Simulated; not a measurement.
# Ir2S2Li2Co2F8, a composed functional: a self-consistent calculation at fixed positions

Program: an electronic-structure code (development build), plane waves with its own PAW datasets. The cell is a stack of two films. It was generated, and needn't be a real material.

## Input

Lengths are in Å, energies in eV and positions fractional. Keys for the starting density, mixing and convergence are left out.

```yaml
crystal:
  lattice:
    - [5.455945, -0.035607, 0.179926]
    - [-0.027395, 4.196834, -0.04788]
    - [0.301301, -0.104213, 8.738761]
  atoms:
    - { symbol: Ir, position: [0.77033, 0.919372, 0.21392] }
    - { symbol: Ir, position: [0.195521, 0.399487, 0.137447] }
    - { symbol: S, position: [0.369634, 0.917701, 0.295101] }
    - { symbol: S, position: [0.605265, 0.409381, 0.057276] }
    - { symbol: Li, position: [0.899391, 0.393879, 0.712588] }
    - { symbol: Li, position: [0.093106, 0.8703, 0.410723] }
    - { symbol: Co, position: [0.402804, 0.904658, 0.709528] }
    - { symbol: Co, position: [0.603619, 0.393513, 0.407446] }
    - { symbol: F, position: [0.385898, 0.687673, 0.511596] }
    - { symbol: F, position: [0.611465, 0.186698, 0.611605] }
    - { symbol: F, position: [0.417872, 0.103006, 0.915421] }
    - { symbol: F, position: [0.177521, 0.591778, 0.817557] }
    - { symbol: F, position: [0.879899, 0.596355, 0.490235] }
    - { symbol: F, position: [0.112753, 0.089478, 0.638604] }
    - { symbol: F, position: [0.898784, 0.19764, 0.939164] }
    - { symbol: F, position: [0.675218, 0.694821, 0.782194] }
kpoints:
  mp_grid: { grid: [4, 4, 2], shift: [0.0, 0.0, 0.5] }
magnetization:
  spin_polarized: false
scf:
  occupations: { method: cold, width: 0.0327 }
  lower_state_search: "off"
hamiltonian:
  pseudopotentials: { kind: paw }
  xc: { exchange: { pbe: 0.21, slater: 0.79 }, correlation: lyp }
basis:
  ecutwfc: 420
```

## Result

- Free energy: -41823.3388 eV per cell, -2613.9587 eV per atom (its zero depends on the PAW datasets)
- Energy extrapolated to zero smearing: -41823.3382 eV per cell
- Valence electrons: 142
- k-points at the start of the run: 16
- Spin: not polarised

Electrons near each atom are the smooth valence density's integral over a sphere (radii in Å: Ir 1.40, S 1.32, Li 1.40, Co 1.39, F 0.96). The spheres may overlap, only waves up to 11 Å⁻¹ are summed, and the values aren't ionic charges.

| Atom | Electrons |
|---|---|
| Ir 1 | 15.73 |
| Ir 2 | 15.54 |
| S 3 | 5.47 |
| S 4 | 5.15 |
| Li 5 | 3.92 |
| Li 6 | 4.53 |
| Co 7 | 17.34 |
| Co 8 | 16.77 |
| F 9 | 6.70 |
| F 10 | 6.68 |
| F 11 | 6.59 |
| F 12 | 6.58 |
| F 13 | 6.66 |
| F 14 | 6.65 |
| F 15 | 6.55 |
| F 16 | 6.63 |

Long-wave Fourier components of the smooth valence density, as its integral over the cell times exp(-iG·r), in electrons:

| h k l | d, Å | Re | Im |
|---|---|---|---|
| 0 0 1 | 8.722 | -10.1 | 2.23 |
| 1 0 0 | 5.446 | -21.1 | 1.58 |
| 1 0 1 | 4.766 | 26.3 | -14.3 |
| 1 0 -1 | 4.486 | -0.33 | -1.02 |
| 0 0 2 | 4.361 | -12.2 | -6.93 |
| 0 1 0 | 4.196 | 1.15 | -2.10 |
| 0 1 -1 | 3.815 | 11.2 | -21.4 |
| 0 1 1 | 3.748 | -4.05 | 2.24 |
| 1 0 2 | 3.522 | -9.05 | -2.12 |
| 1 -1 0 | 3.343 | -9.13 | 1.11 |
| 1 1 0 | 3.305 | -2.34 | -4.57 |
| 1 0 -2 | 3.298 | 14.2 | 10.7 |
| 1 -1 1 | 3.185 | 9.66 | 1.12 |
| 1 1 1 | 3.114 | 7.74 | 6.82 |

This state isn't known to be the ground state.
